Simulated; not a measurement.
# H4O4Pb4Br4, LDA: a self-consistent calculation at fixed positions

Program: an electronic-structure code (development build), plane waves with its own PAW datasets. The cell is a known structure type with other elements put in, at an estimated volume, with no exact symmetry. It was generated, and needn't be a real material.

## Input

Lengths are in Å, energies in eV and positions fractional. Keys for the starting density, mixing and convergence are left out.

```yaml
crystal:
  lattice:
    - [7.3050585, -0.03484308, -0.10832359]
    - [-0.01927341, 3.98819856, -0.0181832]
    - [-0.14687838, -0.04457338, 9.91753683]
  atoms:
    - { symbol: H, position: [0.300963, 0.250495, 0.382678] }
    - { symbol: H, position: [0.204993, 0.743355, 0.882908] }
    - { symbol: H, position: [0.796391, 0.250806, 0.114765] }
    - { symbol: H, position: [0.704187, 0.745492, 0.618293] }
    - { symbol: O, position: [0.377367, 0.252654, 0.458352] }
    - { symbol: O, position: [0.121024, 0.748595, 0.963473] }
    - { symbol: O, position: [0.878253, 0.256787, 0.037303] }
    - { symbol: O, position: [0.622286, 0.75337, 0.534089] }
    - { symbol: Pb, position: [0.190801, 0.248234, 0.08445] }
    - { symbol: Pb, position: [0.310071, 0.752984, 0.58519] }
    - { symbol: Pb, position: [0.692474, 0.256832, 0.412184] }
    - { symbol: Pb, position: [0.811416, 0.738396, 0.917304] }
    - { symbol: Br, position: [0.055771, 0.753795, 0.323879] }
    - { symbol: Br, position: [0.44711, 0.258287, 0.824308] }
    - { symbol: Br, position: [0.553357, 0.757181, 0.17896] }
    - { symbol: Br, position: [0.946579, 0.247887, 0.679804] }
kpoints:
  mp_grid: { grid: [3, 5, 2], shift: [0.5, 0.0, 0.5] }
magnetization:
  spin_polarized: false
scf:
  occupations: { method: fermi_dirac }
  lower_state_search: "off"
hamiltonian:
  pseudopotentials: { kind: paw }
  xc: lda
basis:
  ecutwfc: 420
```

## Result

- Free energy: -59474.7898 eV per cell, -3717.1744 eV per atom (its zero depends on the PAW datasets)
- Energy extrapolated to zero smearing: -59474.7898 eV per cell
- Valence electrons: 112
- k-points at the start of the run: 15
- Spin: not polarised

Electrons near each atom are the smooth valence density's integral over a sphere (radii in Å: H 0.66, O 0.95, Pb 1.40, Br 1.40). The spheres may overlap, only waves up to 11 Å⁻¹ are summed, and the values aren't ionic charges.

| Atom | Electrons |
|---|---|
| H 1 | 1.17 |
| H 2 | 0.90 |
| H 3 | 0.98 |
| H 4 | 0.93 |
| O 5 | 5.85 |
| O 6 | 5.78 |
| O 7 | 5.81 |
| O 8 | 5.77 |
| Pb 9 | 11.90 |
| Pb 10 | 11.87 |
| Pb 11 | 11.88 |
| Pb 12 | 11.92 |
| Br 13 | 6.04 |
| Br 14 | 6.04 |
| Br 15 | 6.04 |
| Br 16 | 6.04 |

Long-wave Fourier components of the smooth valence density, as its integral over the cell times exp(-iG·r), in electrons:

| h k l | d, Å | Re | Im |
|---|---|---|---|
| 0 0 1 | 9.914 | 0.30 | -0.59 |
| 1 0 0 | 7.302 | 0.19 | -0.04 |
| 1 0 -1 | 5.965 | 21.3 | -0.23 |
| 1 0 1 | 5.798 | 21.6 | 0.39 |
| 0 0 2 | 4.957 | 27.6 | 0.76 |
| 1 0 -2 | 4.159 | 18.3 | 0.23 |
| 1 0 2 | 4.046 | -17.3 | -0.23 |
| 0 1 0 | 3.988 | -0.96 | -0.03 |
| 0 1 -1 | 3.712 | 9.62 | 0.16 |
| 0 1 1 | 3.688 | -10.9 | -0.64 |
| 2 0 0 | 3.651 | -15.1 | 0.35 |
| 1 -1 0 | 3.514 | -0.25 | -1.00 |
| 1 1 0 | 3.486 | -0.11 | -1.03 |
| 2 0 -1 | 3.460 | 14.7 | -0.28 |

This state isn't known to be the ground state.
